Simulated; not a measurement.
# Ag3Sn3La3, a composed functional: a self-consistent calculation at fixed positions

Program: an electronic-structure code (development build), plane waves with its own PAW datasets. The cell is a known structure type with other elements put in, at an estimated volume. It was generated, and needn't be a real material.

## Input

Lengths are in Å, energies in eV and positions fractional. Keys for the starting density, mixing and convergence are left out.

```yaml
crystal:
  lattice:
    - [2.504089, 4.337205, 0.0]
    - [-2.504089, 4.337205, 0.0]
    - [0.0, 0.0, 11.363504]
  atoms:
    - { symbol: Ag, position: [0.3333, 0.3334, 0.1849] }
    - { symbol: Ag, position: [0.3334, 0.3333, 0.8151] }
    - { symbol: Sn, position: [0.3333, 0.3334, 0.5] }
    - { symbol: La, position: [0.0, 0.0, 0.33333] }
    - { symbol: La, position: [0.0, 0.0, 0.66667] }
    - { symbol: La, position: [0.0, 0.0, 0.0] }
    - { symbol: Ag, position: [0.6667, 0.6666, 0.5] }
    - { symbol: Sn, position: [0.6667, 0.6666, 0.14605] }
    - { symbol: Sn, position: [0.6666, 0.6667, 0.85395] }
kpoints:
  mp_grid: { grid: [4, 4, 2], shift: [0.0, 0.0, 0.5] }
magnetization:
  spin_polarized: false
scf:
  occupations: { method: fermi_dirac, width: 0.0291 }
  lower_state_search: "off"
hamiltonian:
  pseudopotentials: { kind: paw }
  xc: { exchange: { slater: 0.36, rpw86: 0.64 }, correlation: pbe }
basis:
  ecutwfc: 420
```

## Result

- Free energy: -59215.6808 eV per cell, -6579.5201 eV per atom (its zero depends on the PAW datasets)
- Energy extrapolated to zero smearing: -59215.6627 eV per cell
- Valence electrons: 132
- k-points at the start of the run: 16
- Spin: not polarised

Electrons near each atom are the smooth valence density's integral over a sphere (radii in Å: Ag 1.40, Sn 1.40, La 1.40). The spheres may overlap, only waves up to 11 Å⁻¹ are summed, and the values aren't ionic charges.

| Atom | Electrons |
|---|---|
| Ag 1 | 18.04 |
| Ag 2 | 18.04 |
| Sn 3 | 12.29 |
| La 4 | 8.14 |
| La 5 | 8.15 |
| La 6 | 8.18 |
| Ag 7 | 18.05 |
| Sn 8 | 12.29 |
| Sn 9 | 12.30 |

Long-wave Fourier components of the smooth valence density, as the integral over the cell of the density times exp(-iG·r), in electrons:

| h k l | d, Å | Re | Im |
|---|---|---|---|
| 0 0 1 | 11.364 | -0.90 | 0.00 |
| 0 0 2 | 5.682 | -0.56 | 0.00 |
| 0 1 0 | 4.337 | -19.7 | -4.28 |
| 1 0 0 | 4.337 | -19.7 | -4.28 |
| 1 1 0 | 4.337 | -19.7 | 4.28 |
| 0 1 1 | 4.052 | 0.47 | -3.86 |
| 0 1 -1 | 4.052 | 0.47 | -3.88 |
| 1 0 1 | 4.052 | 0.46 | -3.89 |
| 1 0 -1 | 4.052 | 0.46 | -3.86 |
| 1 1 1 | 4.052 | 0.46 | 3.87 |
| 1 1 -1 | 4.052 | 0.46 | 3.87 |
| 0 0 3 | 3.788 | -53.2 | 0.00 |
| 0 1 2 | 3.447 | 0.37 | 16.3 |
| 0 1 -2 | 3.447 | 0.37 | 16.3 |

This state isn't known to be the ground state.
